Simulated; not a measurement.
# Ir2O6K2, r2SCAN +U: a self-consistent calculation at fixed positions

Program: an electronic-structure code (development build), plane waves with its own PAW datasets. The cell is a known structure type with other elements put in, at an estimated volume. It was generated, and needn't be a real material.

## Input

Lengths are in Å, energies in eV and positions fractional. Keys for the starting density, mixing and convergence are left out.

```yaml
crystal:
  lattice:
    - [3.88050442, 0.0, 0.0]
    - [0.0, 3.88050442, 0.0]
    - [0.0, 0.0, 7.76100883]
  atoms:
    - { symbol: Ir, position: [0.0, 0.0, 0.0], spin: 4.0 }
    - { symbol: Ir, position: [0.0, 0.0, 0.5], spin: -4.0 }
    - { symbol: O, position: [0.5, 0.0, 0.0] }
    - { symbol: O, position: [0.5, 0.0, 0.5] }
    - { symbol: O, position: [0.0, 0.5, 0.0] }
    - { symbol: O, position: [0.0, 0.5, 0.5] }
    - { symbol: O, position: [0.0, 0.0, 0.25] }
    - { symbol: O, position: [0.0, 0.0, 0.75] }
    - { symbol: K, position: [0.5, 0.5, 0.25] }
    - { symbol: K, position: [0.5, 0.5, 0.75] }
kpoints:
  mp_grid: { grid: [5, 5, 3], shift: [0.0, 0.0, 0.0] }
magnetization:
  spin_polarized: true
scf:
  occupations: { method: fermi_dirac, width: 0.0448 }
hamiltonian:
  pseudopotentials: { kind: paw }
  xc: r2scan
  hubbard:
    projectors: all-electron-ortho-atomic
    sites: [{ species: Ir, l: d, u_eff: 1.23 }]
basis:
  ecutwfc: 500
```

## Result

- Free energy: -30386.8078 eV per cell, -3038.6808 eV per atom (its zero depends on the PAW datasets)
- Energy extrapolated to zero smearing: -30386.8021 eV per cell
- Valence electrons: 88
- k-points at the start of the run: 12
- Spin: collinear
- Total spin moment of the cell: about 4.2 μB

Electrons near each atom are the smooth valence density's integral over a sphere (radii in Å: Ir 1.40, O 0.95, K 1.40). The spheres may overlap, only waves up to 11 Å⁻¹ are summed, and the values aren't ionic charges. The spin moments are the program's own, from other spheres that don't overlap.

| Atom | Electrons | Spin moment, μB |
|---|---|---|
| Ir 1 | 16.70 | 0.83 |
| Ir 2 | 16.70 | 0.83 |
| O 3 | 5.78 | 0.28 |
| O 4 | 5.78 | 0.28 |
| O 5 | 5.78 | 0.28 |
| O 6 | 5.78 | 0.28 |
| O 7 | 5.77 | 0.31 |
| O 8 | 5.77 | 0.31 |
| K 9 | 7.96 | 0.01 |
| K 10 | 7.96 | 0.01 |

Long-wave Fourier components of the smooth valence density, as its integral over the cell times exp(-iG·r), in electrons:

| h k l | d, Å | Re | Im |
|---|---|---|---|
| 0 1 0 | 3.881 | 21.4 | 0.00 |
| 1 0 0 | 3.881 | 21.4 | 0.00 |
| 0 0 2 | 3.881 | 21.4 | 0.00 |
| 1 1 0 | 2.744 | 18.4 | 0.00 |
| 1 -1 0 | 2.744 | 18.4 | 0.00 |
| 0 1 2 | 2.744 | 18.5 | 0.00 |
| 0 1 -2 | 2.744 | 18.5 | 0.00 |
| 1 0 2 | 2.744 | 18.5 | 0.00 |
| 1 0 -2 | 2.744 | 18.5 | 0.00 |
| 1 1 2 | 2.240 | -14.3 | 0.00 |
| 1 1 -2 | 2.240 | -14.3 | 0.00 |
| 1 -1 2 | 2.240 | -14.3 | 0.00 |
| 1 -1 -2 | 2.240 | -14.3 | 0.00 |
| 0 2 0 | 1.940 | 33.6 | 0.00 |

This state isn't known to be the ground state.
